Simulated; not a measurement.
# P2Zr2Y, r2SCAN: a self-consistent calculation at fixed positions

Program: an electronic-structure code (development build), plane waves with its own PAW datasets. The cell is a known structure type with other elements put in, then strained and with its atoms displaced. It was generated, and needn't be a real material.

## Input

Lengths are in Å, energies in eV and positions fractional. Keys for the starting density, mixing and convergence are left out.

```yaml
crystal:
  lattice:
    - [0.111045, 4.347713, 0.055877]
    - [4.269003, 0.111045, -0.006992]
    - [2.198036, 2.165353, -4.846379]
  atoms:
    - { symbol: P, position: [0.357671, 0.377824, 0.235324] }
    - { symbol: P, position: [0.629672, 0.637541, 0.738332] }
    - { symbol: Zr, position: [0.773802, 0.24006, 0.462606] }
    - { symbol: Zr, position: [0.233647, 0.764525, 0.518128] }
    - { symbol: "Y", position: [0.951837, 0.045103, 0.015982] }
kpoints:
  mp_grid: { grid: [5, 5, 4], shift: [0.0, 0.0, 0.0] }
magnetization:
  spin_polarized: false
scf:
  occupations: { method: gaussian, width: 0.1828 }
  lower_state_search: "off"
hamiltonian:
  pseudopotentials: { kind: paw }
  xc: r2scan
basis:
  ecutwfc: 500
```

## Result

- Free energy: -13770.6348 eV per cell, -2754.1270 eV per atom (its zero depends on the PAW datasets)
- Energy extrapolated to zero smearing: -13770.5997 eV per cell
- Valence electrons: 45
- k-points at the start of the run: 51
- Spin: not polarised

Electrons near each atom are the smooth valence density's integral over a sphere (radii in Å: P 1.39, Zr 1.40, Y 1.40). The spheres may overlap, only waves up to 11 Å⁻¹ are summed, and the values aren't ionic charges.

| Atom | Electrons |
|---|---|
| P 1 | 5.13 |
| P 2 | 5.15 |
| Zr 3 | 10.67 |
| Zr 4 | 10.61 |
| Y 5 | 8.97 |

Long-wave Fourier components of the smooth valence density, as its integral over the cell times exp(-iG·r), in electrons:

| h k l | d, Å | Re | Im |
|---|---|---|---|
| 0 0 1 | 4.870 | -9.83 | -1.88 |
| 1 0 0 | 4.005 | 4.88 | 1.92 |
| 1 0 1 | 3.928 | 3.20 | 0.87 |
| 0 1 1 | 3.913 | -1.80 | -2.89 |
| 0 1 0 | 3.901 | 3.90 | -1.75 |
| 1 1 1 | 3.124 | -3.05 | -0.42 |
| 1 -1 0 | 2.967 | -3.70 | 3.31 |
| 1 1 0 | 2.648 | 14.3 | -0.32 |
| 1 0 -1 | 2.633 | 3.19 | 1.91 |
| 1 1 2 | 2.611 | 14.1 | 0.06 |
| 0 1 2 | 2.588 | 9.62 | -1.33 |
| 0 1 -1 | 2.578 | 6.98 | -1.10 |
| 1 0 2 | 2.568 | 3.74 | 0.58 |
| 1 -1 -1 | 2.558 | 12.1 | 2.04 |

This state isn't known to be the ground state.
